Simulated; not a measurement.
# Ta2O5, r2SCAN: a self-consistent calculation at fixed positions

Program: an electronic-structure code (development build), plane waves with its own PAW datasets. The cell is strained, with displaced atoms. It was generated, and needn't be a real material.

## Input

Lengths are in Å, energies in eV and positions fractional. Keys for the starting density, mixing and convergence are left out.

```yaml
crystal:
  lattice:
    - [2.67706977, 2.41446062, 0.01084661]
    - [2.64380144, -2.37746765, 0.00738265]
    - [1.84229466, 0.0088443, -5.67568975]
  atoms:
    - { symbol: Ta, position: [0.22341821, 0.21443624, 0.73024293] }
    - { symbol: Ta, position: [0.78298325, 0.78000733, 0.27422861] }
    - { symbol: O, position: [0.37015002, 0.01994996, 0.06484648] }
    - { symbol: O, position: [0.97380502, 0.65708422, 0.93665691] }
    - { symbol: O, position: [0.75839867, 0.40457827, 0.67748433] }
    - { symbol: O, position: [0.59095963, 0.23428101, 0.3279493] }
    - { symbol: O, position: [0.21115593, 0.80489052, 0.50486574] }
kpoints:
  mp_grid: { grid: [5, 5, 3], shift: [0.5, 0.0, 0.5] }
magnetization:
  spin_polarized: false
scf:
  occupations: { method: fermi_dirac, width: 0.0151 }
  lower_state_search: "off"
hamiltonian:
  pseudopotentials: { kind: paw }
  xc: r2scan
basis:
  ecutwfc: 500
```

## Result

- Free energy: -22734.4929 eV per cell, -3247.7847 eV per atom (its zero depends on the PAW datasets)
- Energy extrapolated to zero smearing: -22734.4929 eV per cell
- Valence electrons: 56
- k-points at the start of the run: 38
- Spin: not polarised

Electrons near each atom are the smooth valence density's integral over a sphere (radii in Å: Ta 1.40, O 0.95). The spheres may overlap, only waves up to 11 Å⁻¹ are summed, and the values aren't ionic charges.

| Atom | Electrons |
|---|---|
| Ta 1 | 11.51 |
| Ta 2 | 11.64 |
| O 3 | 5.72 |
| O 4 | 5.73 |
| O 5 | 5.92 |
| O 6 | 5.96 |
| O 7 | 5.80 |

Long-wave Fourier components of the smooth valence density, as its integral over the cell times exp(-iG·r), in electrons:

| h k l | d, Å | Re | Im |
|---|---|---|---|
| 0 0 1 | 5.682 | -3.06 | 0.26 |
| 1 0 0 | 3.505 | 1.53 | -0.02 |
| 0 1 0 | 3.458 | 3.24 | 0.53 |
| 1 0 1 | 3.311 | 11.7 | 5.31 |
| 0 1 1 | 3.274 | 11.2 | -4.67 |
| 0 0 2 | 2.841 | -6.17 | 0.15 |
| 1 0 -1 | 2.737 | -6.63 | -7.25 |
| 0 1 -1 | 2.712 | -6.50 | 7.59 |
| 1 1 1 | 2.632 | -1.79 | 1.10 |
| 1 1 0 | 2.533 | -7.37 | 0.16 |
| 1 0 2 | 2.477 | -2.55 | -7.11 |
| 0 1 2 | 2.463 | -1.52 | 7.80 |
| 1 -1 0 | 2.396 | -2.01 | -15.0 |
| 1 1 2 | 2.265 | -3.82 | -0.27 |

This state isn't known to be the ground state.
